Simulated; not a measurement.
# RuLu, HSE06: a self-consistent calculation at fixed positions

Program: an electronic-structure code (development build), plane waves with its own PAW datasets. The cell matches entry 1523886 of the Crystallography Open Database, at 0.973 times its volume per atom.

## Input

Lengths are in Å, energies in eV and positions fractional. Keys for the starting density, mixing and convergence are left out.

```yaml
crystal:
  lattice:
    - [3.29862, 0.0, 0.0]
    - [0.0, 3.29862, 0.0]
    - [0.0, 0.0, 3.29862]
  atoms:
    - { symbol: Ru, position: [0.5, 0.5, 0.5], spin: 2.0 }
    - { symbol: Lu, position: [0.0, 0.0, 0.0] }
kpoints:
  mp_grid: { grid: [6, 6, 6], shift: [0, 0, 0] }
magnetization:
  spin_polarized: true
scf:
  occupations: { method: gaussian, width: 0.01 }
hamiltonian:
  pseudopotentials: { kind: paw }
  xc: hse06
basis:
  ecutwfc: 420
```

## Result

- Free energy: -20613.5234 eV per cell, -10306.7617 eV per atom (its zero depends on the PAW datasets)
- Energy extrapolated to zero smearing: -20613.5233 eV per cell
- Valence electrons: 41
- k-points at the start of the run: 20
- Spin: collinear
- Total spin moment of the cell: about 0.0 μB

Electrons near each atom are the smooth valence density's integral over a sphere (radii in Å: Ru 1.40, Lu 1.40). The spheres may overlap, only waves up to 11 Å⁻¹ are summed, and the values aren't ionic charges. The spin moments are the program's own, from other spheres that don't overlap.

| Atom | Electrons | Spin moment, μB |
|---|---|---|
| Ru 1 | 15.23 | 0.02 |
| Lu 2 | 23.14 | 0.00 |

Long-wave Fourier components of the smooth valence density, as its integral over the cell times exp(-iG·r), in electrons:

| h k l | d, Å | Re | Im |
|---|---|---|---|
| 0 0 1 | 3.299 | 7.60 | 0.00 |
| 0 1 0 | 3.299 | 7.60 | 0.00 |
| 1 0 0 | 3.299 | 7.60 | 0.00 |
| 0 1 1 | 2.333 | 21.7 | 0.00 |
| 0 1 -1 | 2.333 | 21.7 | 0.00 |
| 1 0 1 | 2.333 | 21.7 | 0.00 |
| 1 0 -1 | 2.333 | 21.7 | 0.00 |
| 1 1 0 | 2.333 | 21.7 | 0.00 |
| 1 -1 0 | 2.333 | 21.7 | 0.00 |
| 1 1 1 | 1.905 | 6.67 | 0.00 |
| 1 1 -1 | 1.905 | 6.67 | 0.00 |
| 1 -1 1 | 1.905 | 6.67 | 0.00 |
| 1 -1 -1 | 1.905 | 6.67 | 0.00 |
| 0 0 2 | 1.649 | 13.8 | 0.00 |

This state isn't known to be the ground state.
